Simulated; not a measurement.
# ClRb2NLi6, r2SCAN: a self-consistent calculation at fixed positions

Program: an electronic-structure code (development build), plane waves with its own PAW datasets. The cell is a crystal's, with a point defect. It was generated, and needn't be a real material.

## Input

Lengths are in Å, energies in eV and positions fractional. Keys for the starting density, mixing and convergence are left out.

```yaml
crystal:
  lattice:
    - [-0.254257, 4.39196, 4.484103]
    - [4.311943, -0.209821, 4.439667]
    - [4.496672, 4.532254, -0.394551]
  atoms:
    - { symbol: Cl, position: [0.993282, 0.002299, 0.004964] }
    - { symbol: Rb, position: [0.749633, 0.756407, 0.746946] }
    - { symbol: Rb, position: [0.248656, 0.249248, 0.249892] }
    - { symbol: "N", position: [0.498761, 0.49794, 0.499397] }
    - { symbol: Li, position: [0.687253, 0.319951, 0.684833] }
    - { symbol: Li, position: [0.679807, 0.317432, 0.321315] }
    - { symbol: Li, position: [0.313246, 0.686528, 0.316385] }
    - { symbol: Li, position: [0.313413, 0.681062, 0.683867] }
    - { symbol: Li, position: [0.686529, 0.686897, 0.311979] }
    - { symbol: Li, position: [0.314328, 0.32114, 0.678832] }
kpoints:
  mp_grid: { grid: [4, 4, 3], shift: [0.0, 0.5, 0.5] }
magnetization:
  spin_polarized: false
scf:
  occupations: { method: methfessel_paxton, width: 0.0398 }
  lower_state_search: "off"
hamiltonian:
  pseudopotentials: { kind: paw }
  xc: r2scan
basis:
  ecutwfc: 500
```

## Result

- Free energy: -9254.8895 eV per cell, -925.4890 eV per atom (its zero depends on the PAW datasets)
- Energy extrapolated to zero smearing: -9254.8893 eV per cell
- Valence electrons: 48
- k-points at the start of the run: 24
- Spin: not polarised

Electrons near each atom are the smooth valence density's integral over a sphere (radii in Å: Cl 1.28, Rb 1.40, N 1.02, Li 1.40). The spheres may overlap, only waves up to 11 Å⁻¹ are summed, and the values aren't ionic charges.

| Atom | Electrons |
|---|---|
| Cl 1 | 6.18 |
| Rb 2 | 7.51 |
| Rb 3 | 7.51 |
| N 4 | 5.15 |
| Li 5 | 3.55 |
| Li 6 | 3.83 |
| Li 7 | 3.62 |
| Li 8 | 3.69 |
| Li 9 | 3.39 |
| Li 10 | 3.62 |

Long-wave Fourier components of the smooth valence density, as its integral over the cell times exp(-iG·r), in electrons:

| h k l | d, Å | Re | Im |
|---|---|---|---|
| 0 0 1 | 5.561 | -5.19 | -0.21 |
| 1 0 0 | 5.348 | -4.81 | 0.15 |
| 0 1 0 | 5.276 | -4.80 | -0.07 |
| 1 1 1 | 4.964 | -5.11 | -0.11 |
| 1 1 0 | 4.633 | 3.71 | 0.49 |
| 1 0 1 | 4.556 | 3.62 | 0.09 |
| 0 1 1 | 4.515 | 3.81 | -0.12 |
| 1 0 -1 | 3.401 | 16.4 | 0.28 |
| 0 1 -1 | 3.381 | 16.3 | 0.12 |
| 1 -1 0 | 3.241 | 15.7 | 0.41 |
| 1 1 2 | 3.175 | 15.3 | 0.24 |
| 2 1 1 | 3.130 | 14.9 | 0.50 |
| 1 2 1 | 3.088 | 15.0 | -0.23 |
| 1 1 -1 | 2.920 | 0.46 | -0.09 |

This state isn't known to be the ground state.
